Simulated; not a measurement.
# Zr2S2, PBE: a self-consistent calculation at fixed positions

Program: an electronic-structure code (development build), plane waves with its own PAW datasets. The cell matches entry 9008959 of the Crystallography Open Database, at 1.026 times its volume per atom.

## Input

Lengths are in Å, energies in eV and positions fractional. Keys for the starting density, mixing and convergence are left out.

```yaml
crystal:
  lattice:
    - [3.580837, 0.0, 0.0]
    - [0.0, 3.580837, 0.0]
    - [0.0, 0.0, 6.364812]
  atoms:
    - { symbol: Zr, position: [0.0, 0.5, 0.19] }
    - { symbol: Zr, position: [0.5, 0.0, 0.81] }
    - { symbol: S, position: [0.0, 0.5, 0.69] }
    - { symbol: S, position: [0.5, 0.0, 0.31] }
kpoints:
  mp_grid: { grid: [5, 5, 3], shift: [0.0, 0.0, 0.0] }
magnetization:
  spin_polarized: false
scf:
  occupations: { method: fermi_dirac, width: 0.0184 }
  lower_state_search: "off"
hamiltonian:
  pseudopotentials: { kind: paw }
  xc: pbe
basis:
  ecutwfc: 420
```

## Result

- Free energy: -10177.2626 eV per cell, -2544.3157 eV per atom (its zero depends on the PAW datasets)
- Energy extrapolated to zero smearing: -10177.2618 eV per cell
- Valence electrons: 36
- k-points at the start of the run: 12
- Spin: not polarised

Electrons near each atom are the smooth valence density's integral over a sphere (radii in Å: Zr 1.40, S 1.32). The spheres may overlap, only waves up to 11 Å⁻¹ are summed, and the values aren't ionic charges.

| Atom | Electrons |
|---|---|
| Zr 1 | 9.95 |
| Zr 2 | 9.95 |
| S 3 | 5.44 |
| S 4 | 5.44 |

Long-wave Fourier components of the smooth valence density, as its integral over the cell times exp(-iG·r), in electrons:

| h k l | d, Å | Re | Im |
|---|---|---|---|
| 0 0 1 | 6.365 | 3.72 | 0.00 |
| 0 0 2 | 3.182 | -13.3 | 0.00 |
| 0 1 1 | 3.121 | 0.00 | 6.18 |
| 0 1 -1 | 3.121 | 0.00 | -6.18 |
| 1 0 1 | 3.121 | 0.00 | -6.18 |
| 1 0 -1 | 3.121 | 0.00 | 6.18 |
| 1 1 0 | 2.532 | -12.9 | 0.00 |
| 1 -1 0 | 2.532 | -12.9 | 0.00 |
| 0 1 2 | 2.379 | 0.00 | 8.06 |
| 0 1 -2 | 2.379 | 0.00 | -8.06 |
| 1 0 2 | 2.379 | 0.00 | -8.06 |
| 1 0 -2 | 2.379 | 0.00 | 8.06 |
| 1 1 1 | 2.353 | -1.94 | 0.00 |
| 1 1 -1 | 2.353 | -1.94 | 0.00 |

This state isn't known to be the ground state.
